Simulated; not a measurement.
# LaBr, PBE: a self-consistent calculation at fixed positions

Program: an electronic-structure code (development build), plane waves with its own PAW datasets. The cell is a known structure type with other elements put in, then strained and with its atoms displaced. It was generated, and needn't be a real material.

## Input

Lengths are in Å, energies in eV and positions fractional. Keys for the starting density, mixing and convergence are left out.

```yaml
crystal:
  lattice:
    - [-0.002359, 3.07155, 3.052139]
    - [3.048447, 0.011853, 3.037927]
    - [3.059605, 3.068496, 0.000695]
  atoms:
    - { symbol: La, position: [0.514167, 0.492205, 0.496524] }
    - { symbol: Br, position: [0.067006, 0.926152, 0.980526] }
kpoints:
  mp_grid: { grid: [5, 5, 5], shift: [0.5, 0.0, 0.0] }
magnetization:
  spin_polarized: false
scf:
  occupations: { method: fermi_dirac }
  lower_state_search: "off"
hamiltonian:
  pseudopotentials: { kind: paw }
  xc: pbe
basis:
  ecutwfc: 420
```

## Result

- Free energy: -9035.5654 eV per cell, -4517.7827 eV per atom (its zero depends on the PAW datasets)
- Energy extrapolated to zero smearing: -9035.5341 eV per cell
- Valence electrons: 18
- k-points at the start of the run: 63
- Spin: not polarised

Electrons near each atom are the smooth valence density's integral over a sphere (radii in Å: La 1.40, Br 1.40). The spheres may overlap, only waves up to 11 Å⁻¹ are summed, and the values aren't ionic charges.

| Atom | Electrons |
|---|---|
| La 1 | 8.32 |
| Br 2 | 6.24 |

Long-wave Fourier components of the smooth valence density, as its integral over the cell times exp(-iG·r), in electrons:

| h k l | d, Å | Re | Im |
|---|---|---|---|
| 1 0 0 | 3.535 | -1.79 | -1.07 |
| 1 1 1 | 3.531 | -1.54 | 0.72 |
| 0 0 1 | 3.530 | -1.52 | 0.34 |
| 0 1 0 | 3.513 | -1.87 | 1.41 |
| 1 0 1 | 3.064 | 6.90 | -1.13 |
| 0 1 1 | 3.055 | 6.50 | 1.87 |
| 1 1 0 | 3.045 | 6.96 | -0.04 |
| 1 1 2 | 2.167 | 3.01 | 0.34 |
| 2 1 1 | 2.165 | 3.02 | -0.50 |
| 1 0 -1 | 2.161 | 2.85 | -0.81 |
| 1 -1 0 | 2.160 | 2.58 | -1.16 |
| 0 1 -1 | 2.155 | 2.95 | 0.44 |
| 1 2 1 | 2.152 | 2.77 | 0.73 |
| 2 1 2 | 1.849 | -0.57 | 0.07 |

This state isn't known to be the ground state.
